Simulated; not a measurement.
# Si4Nb2, PBE: a self-consistent calculation at fixed positions

Program: an electronic-structure code (development build), plane waves with its own PAW datasets. The cell is a known structure type with other elements put in, at an estimated volume. It was generated, and needn't be a real material.

## Input

Lengths are in Å, energies in eV and positions fractional. Keys for the starting density, mixing and convergence are left out.

```yaml
crystal:
  lattice:
    - [1.81200162, 3.13847313, 0.0]
    - [-1.81200162, 3.13847313, 0.0]
    - [0.0, 0.0, 7.7647138]
  atoms:
    - { symbol: Si, position: [0.3333, 0.3334, 0.25] }
    - { symbol: Si, position: [0.3333, 0.3334, 0.75] }
    - { symbol: Si, position: [0.6666, 0.6667, 0.25] }
    - { symbol: Si, position: [0.6666, 0.6667, 0.75] }
    - { symbol: Nb, position: [0.0, 0.0, 0.0] }
    - { symbol: Nb, position: [0.0, 0.0, 0.5] }
kpoints:
  mp_grid: { grid: [6, 6, 3], shift: [0.0, 0.0, 0.0] }
magnetization:
  spin_polarized: false
scf:
  occupations: { method: fermi_dirac }
hamiltonian:
  pseudopotentials: { kind: paw }
  xc: pbe
basis:
  ecutwfc: 420
```

## Result

- Free energy: -11644.4149 eV per cell, -1940.7358 eV per atom (its zero depends on the PAW datasets)
- Energy extrapolated to zero smearing: -11644.3462 eV per cell
- Valence electrons: 42
- k-points at the start of the run: 26
- Spin: not polarised

Electrons near each atom are the smooth valence density's integral over a sphere (radii in Å: Si 1.40, Nb 1.40). The spheres may overlap, only waves up to 11 Å⁻¹ are summed, and the values aren't ionic charges.

| Atom | Electrons |
|---|---|
| Si 1 | 4.38 |
| Si 2 | 4.38 |
| Si 3 | 4.38 |
| Si 4 | 4.38 |
| Nb 5 | 11.32 |
| Nb 6 | 11.32 |

Long-wave Fourier components of the smooth valence density, as its integral over the cell times exp(-iG·r), in electrons:

| h k l | d, Å | Re | Im |
|---|---|---|---|
| 0 0 2 | 3.882 | 9.48 | 0.00 |
| 0 1 0 | 3.139 | 11.7 | 0.00 |
| 1 0 0 | 3.139 | 11.7 | 0.00 |
| 1 1 0 | 3.139 | 11.7 | 0.00 |
| 0 1 2 | 2.441 | 11.4 | 0.00 |
| 0 1 -2 | 2.441 | 11.4 | 0.00 |
| 1 0 2 | 2.441 | 11.4 | 0.00 |
| 1 0 -2 | 2.441 | 11.4 | 0.00 |
| 1 1 2 | 2.441 | 11.4 | 0.00 |
| 1 1 -2 | 2.441 | 11.4 | 0.00 |
| 0 0 4 | 1.941 | 7.08 | 0.00 |
| 1 -1 0 | 1.812 | 5.47 | 0.00 |
| 1 2 0 | 1.812 | 5.47 | 0.00 |
| 2 1 0 | 1.812 | 5.47 | 0.00 |

This state isn't known to be the ground state.
